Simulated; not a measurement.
# TbZn5, PBEsol: a self-consistent calculation at fixed positions

Program: an electronic-structure code (development build), plane waves with its own PAW datasets. The cell is a known structure type with other elements put in, at an estimated volume. It was generated, and needn't be a real material.

## Input

Lengths are in Å, energies in eV and positions fractional. Keys for the starting density, mixing and convergence are left out.

```yaml
crystal:
  lattice:
    - [2.651858, 4.593151, 0.0]
    - [-2.651858, 4.593151, 0.0]
    - [0.0, 0.0, 4.164261]
  atoms:
    - { symbol: Tb, position: [0.0, 0.0, 0.0] }
    - { symbol: Zn, position: [0.5, 0.5, 0.5] }
    - { symbol: Zn, position: [0.5, 0.0, 0.5] }
    - { symbol: Zn, position: [0.0, 0.5, 0.5] }
    - { symbol: Zn, position: [0.3333, 0.3334, 0.0] }
    - { symbol: Zn, position: [0.6666, 0.6667, 0.0] }
kpoints:
  mp_grid: { grid: [4, 4, 4], shift: [0.0, 0.0, 0.0] }
magnetization:
  spin_polarized: false
scf:
  occupations: { method: fermi_dirac }
  lower_state_search: "off"
hamiltonian:
  pseudopotentials: { kind: paw }
  xc: pbesol
basis:
  ecutwfc: 420
```

## Result

- Free energy: -26238.5036 eV per cell, -4373.0839 eV per atom (its zero depends on the PAW datasets)
- Energy extrapolated to zero smearing: -26238.0695 eV per cell
- Valence electrons: 79
- k-points at the start of the run: 21
- Spin: not polarised

Electrons near each atom are the smooth valence density's integral over a sphere (radii in Å: Tb 1.40, Zn 1.40). The spheres may overlap, only waves up to 11 Å⁻¹ are summed, and the values aren't ionic charges.

| Atom | Electrons |
|---|---|
| Tb 1 | 16.82 |
| Zn 2 | 11.49 |
| Zn 3 | 11.49 |
| Zn 4 | 11.49 |
| Zn 5 | 11.49 |
| Zn 6 | 11.49 |

Long-wave Fourier components of the smooth valence density, as the integral over the cell of the density times exp(-iG·r), in electrons:

| h k l | d, Å | Re | Im |
|---|---|---|---|
| 0 1 0 | 4.593 | -5.31 | 0.00 |
| 1 0 0 | 4.593 | -5.31 | 0.00 |
| 1 1 0 | 4.593 | -5.30 | 0.00 |
| 0 0 1 | 4.164 | 4.42 | 0.00 |
| 0 1 1 | 3.085 | 11.9 | 0.00 |
| 0 1 -1 | 3.085 | 11.9 | 0.00 |
| 1 0 1 | 3.085 | 11.9 | 0.00 |
| 1 0 -1 | 3.085 | 11.9 | 0.00 |
| 1 1 1 | 3.085 | 11.9 | 0.00 |
| 1 1 -1 | 3.085 | 11.9 | 0.00 |
| 1 -1 0 | 2.652 | 18.3 | 0.01 |
| 1 2 0 | 2.652 | 18.3 | 0.00 |
| 2 1 0 | 2.652 | 18.3 | 0.00 |
| 0 2 0 | 2.297 | 23.3 | 0.00 |

This state isn't known to be the ground state. Spin polarisation was switched off, and a magnetic state may lie much lower.
